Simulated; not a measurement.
# Co3B2Ce, r2SCAN: a self-consistent calculation at fixed positions

Program: an electronic-structure code (development build), plane waves with its own PAW datasets. The cell is strained, with displaced atoms. It was generated, and needn't be a real material.

## Input

Lengths are in Å, energies in eV and positions fractional. Keys for the starting density, mixing and convergence are left out.

```yaml
crystal:
  lattice:
    - [5.21631405, 0.02188201, -0.04524794]
    - [-2.58920667, 4.58931671, 0.0390005]
    - [-0.02716128, 0.01135124, 3.13540505]
  atoms:
    - { symbol: Co, position: [0.48244244, 0.9875836, 0.48445789] }
    - { symbol: Co, position: [0.50224771, 0.47662737, 0.47099498] }
    - { symbol: Co, position: [0.01691775, 0.5034244, 0.51222961] }
    - { symbol: B, position: [0.35245836, 0.66467681, 0.00475934] }
    - { symbol: B, position: [0.66973607, 0.33488845, 0.97954681] }
    - { symbol: Ce, position: [0.98977823, 0.98471868, 0.9773915] }
kpoints:
  mp_grid: { grid: [4, 4, 6], shift: [0.5, 0.0, 0.5] }
magnetization:
  spin_polarized: false
scf:
  occupations: { method: fermi_dirac }
  lower_state_search: standard
hamiltonian:
  pseudopotentials: { kind: paw }
  xc: r2scan
basis:
  ecutwfc: 500
```

## Result

- Free energy: -22298.7195 eV per cell, -3716.4533 eV per atom (its zero depends on the PAW datasets)
- Energy extrapolated to zero smearing: -22298.6363 eV per cell
- Valence electrons: 69
- k-points at the start of the run: 48
- Spin: not polarised

Electrons near each atom are the smooth valence density's integral over a sphere (radii in Å: Co 1.39, B 1.15, Ce 1.40). The spheres may overlap, only waves up to 11 Å⁻¹ are summed, and the values aren't ionic charges.

| Atom | Electrons |
|---|---|
| Co 1 | 16.97 |
| Co 2 | 17.10 |
| Co 3 | 16.96 |
| B 4 | 2.79 |
| B 5 | 2.77 |
| Ce 6 | 9.46 |

Long-wave Fourier components of the smooth valence density, as its integral over the cell times exp(-iG·r), in electrons:

| h k l | d, Å | Re | Im |
|---|---|---|---|
| 0 1 0 | 4.600 | -9.25 | 0.05 |
| 1 0 0 | 4.554 | -9.49 | -2.35 |
| 1 -1 0 | 4.521 | -9.20 | -1.72 |
| 0 0 1 | 3.135 | -30.7 | -1.78 |
| 1 1 0 | 2.653 | -6.07 | 1.24 |
| 1 -2 0 | 2.634 | -5.75 | 2.79 |
| 2 -1 0 | 2.608 | -6.07 | 5.73 |
| 0 1 1 | 2.599 | 13.5 | 1.33 |
| 1 -1 -1 | 2.599 | 14.5 | 2.65 |
| 1 0 -1 | 2.596 | 13.8 | -1.96 |
| 0 1 -1 | 2.582 | 13.7 | 0.36 |
| 1 0 1 | 2.568 | 13.3 | 7.16 |
| 1 -1 1 | 2.554 | 13.7 | -0.24 |
| 0 2 0 | 2.300 | 33.1 | 4.76 |

This state isn't known to be the ground state.
